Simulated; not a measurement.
# Pr2O4, r2SCAN: a self-consistent calculation at fixed positions

Program: an electronic-structure code (development build), plane waves with its own PAW datasets. The cell is strained, with displaced atoms. It was generated, and needn't be a real material.

## Input

Lengths are in Å, energies in eV and positions fractional. Keys for the starting density, mixing and convergence are left out.

```yaml
crystal:
  lattice:
    - [-2.677824, -0.000325, 2.67483]
    - [2.683557, 0.00036, 2.680562]
    - [0.000685, 5.347892, 3.5e-05]
  atoms:
    - { symbol: Pr, position: [0.003311, 0.009733, 0.007096] }
    - { symbol: Pr, position: [0.511981, 0.482562, 0.490689] }
    - { symbol: O, position: [0.001811, 0.48707, 0.264503] }
    - { symbol: O, position: [0.503463, 0.002082, 0.735365] }
    - { symbol: O, position: [0.977422, 0.505575, 0.756643] }
    - { symbol: O, position: [0.517788, 0.991434, 0.226009] }
kpoints:
  mp_grid: { grid: [5, 5, 4], shift: [0.5, 0.0, 0.5] }
magnetization:
  spin_polarized: false
scf:
  occupations: { method: fermi_dirac }
  lower_state_search: standard
hamiltonian:
  pseudopotentials: { kind: paw }
  xc: r2scan
basis:
  ecutwfc: 500
```

## Result

- Free energy: -16180.3658 eV per cell, -2696.7276 eV per atom (its zero depends on the PAW datasets)
- Energy extrapolated to zero smearing: -16180.1583 eV per cell
- Valence electrons: 50
- k-points at the start of the run: 50
- Spin: not polarised

Electrons near each atom are the smooth valence density's integral over a sphere (radii in Å: Pr 1.40, O 0.95). The spheres may overlap, only waves up to 11 Å⁻¹ are summed, and the values aren't ionic charges.

| Atom | Electrons |
|---|---|
| Pr 1 | 10.58 |
| Pr 2 | 10.58 |
| O 3 | 5.76 |
| O 4 | 5.71 |
| O 5 | 5.71 |
| O 6 | 5.76 |

Long-wave Fourier components of the smooth valence density, as the integral over the cell of the density times exp(-iG·r), in electrons:

| h k l | d, Å | Re | Im |
|---|---|---|---|
| 0 0 1 | 5.348 | 0.06 | -0.88 |
| 0 1 0 | 3.793 | 0.04 | -1.29 |
| 1 0 0 | 3.785 | 0.00 | 1.75 |
| 0 1 1 | 3.094 | 11.7 | 0.46 |
| 0 1 -1 | 3.094 | 12.3 | 0.27 |
| 1 0 -1 | 3.090 | 11.3 | -0.44 |
| 1 0 1 | 3.089 | 10.8 | -0.46 |
| 1 -1 0 | 2.681 | -7.51 | -0.29 |
| 1 1 0 | 2.678 | -7.55 | -0.58 |
| 0 0 2 | 2.674 | -7.27 | -0.78 |
| 1 -1 -1 | 2.397 | -1.54 | 1.28 |
| 1 -1 1 | 2.396 | 1.62 | 0.46 |
| 1 1 1 | 2.394 | 0.18 | -0.81 |
| 1 1 -1 | 2.394 | -0.26 | -0.02 |

This state isn't known to be the ground state. Spin polarisation was switched off, and a magnetic state may lie much lower.
